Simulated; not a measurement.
# Li2Pt3, r2SCAN: a self-consistent calculation at fixed positions

Program: an electronic-structure code (development build), plane waves with its own PAW datasets. The cell is a crystal's, with a point defect. It was generated, and needn't be a real material.

## Input

Lengths are in Å, energies in eV and positions fractional. Keys for the starting density, mixing and convergence are left out.

```yaml
crystal:
  lattice:
    - [0.08992, 3.899762, 3.896604]
    - [3.88853, 0.098733, 3.88779]
    - [3.891262, 3.89368, 0.096002]
  atoms:
    - { symbol: Li, position: [0.9776, 0.993461, 0.012994] }
    - { symbol: Li, position: [0.240044, 0.216083, 0.291632] }
    - { symbol: Pt, position: [0.6621, 0.637571, 0.61316] }
    - { symbol: Pt, position: [0.120943, 0.636691, 0.59864] }
    - { symbol: Pt, position: [0.68565, 0.12742, 0.561148] }
kpoints:
  mp_grid: { grid: [4, 4, 4], shift: [0.0, 0.0, 0.0] }
magnetization:
  spin_polarized: false
scf:
  occupations: { method: fermi_dirac }
  lower_state_search: "off"
hamiltonian:
  pseudopotentials: { kind: paw }
  xc: r2scan
basis:
  ecutwfc: 500
```

## Result

- Free energy: -38019.9564 eV per cell, -7603.9913 eV per atom (its zero depends on the PAW datasets)
- Energy extrapolated to zero smearing: -38019.8803 eV per cell
- Valence electrons: 60
- k-points at the start of the run: 36
- Spin: not polarised

Electrons near each atom are the smooth valence density's integral over a sphere (radii in Å: Li 1.40, Pt 1.40). The spheres may overlap, only waves up to 11 Å⁻¹ are summed, and the values aren't ionic charges.

| Atom | Electrons |
|---|---|
| Li 1 | 2.38 |
| Li 2 | 2.40 |
| Pt 3 | 16.88 |
| Pt 4 | 16.92 |
| Pt 5 | 16.89 |

Long-wave Fourier components of the smooth valence density, as its integral over the cell times exp(-iG·r), in electrons:

| h k l | d, Å | Re | Im |
|---|---|---|---|
| 1 1 1 | 4.550 | -4.57 | -11.6 |
| 1 0 0 | 4.411 | -0.40 | 13.5 |
| 0 0 1 | 4.401 | -33.6 | 20.3 |
| 0 1 0 | 4.397 | -5.90 | 9.30 |
| 1 0 1 | 3.845 | -4.30 | -12.6 |
| 0 1 1 | 3.843 | -3.82 | -13.9 |
| 1 1 0 | 3.842 | 1.68 | 12.4 |
| 2 1 1 | 2.755 | -6.19 | 0.01 |
| 1 1 2 | 2.751 | 12.1 | 7.84 |
| 1 2 1 | 2.748 | -6.17 | 4.28 |
| 1 0 -1 | 2.688 | 9.61 | -7.44 |
| 1 -1 0 | 2.687 | -5.86 | 0.95 |
| 0 1 -1 | 2.682 | 13.1 | 1.12 |
| 2 1 2 | 2.356 | 5.88 | -7.08 |

This state isn't known to be the ground state.
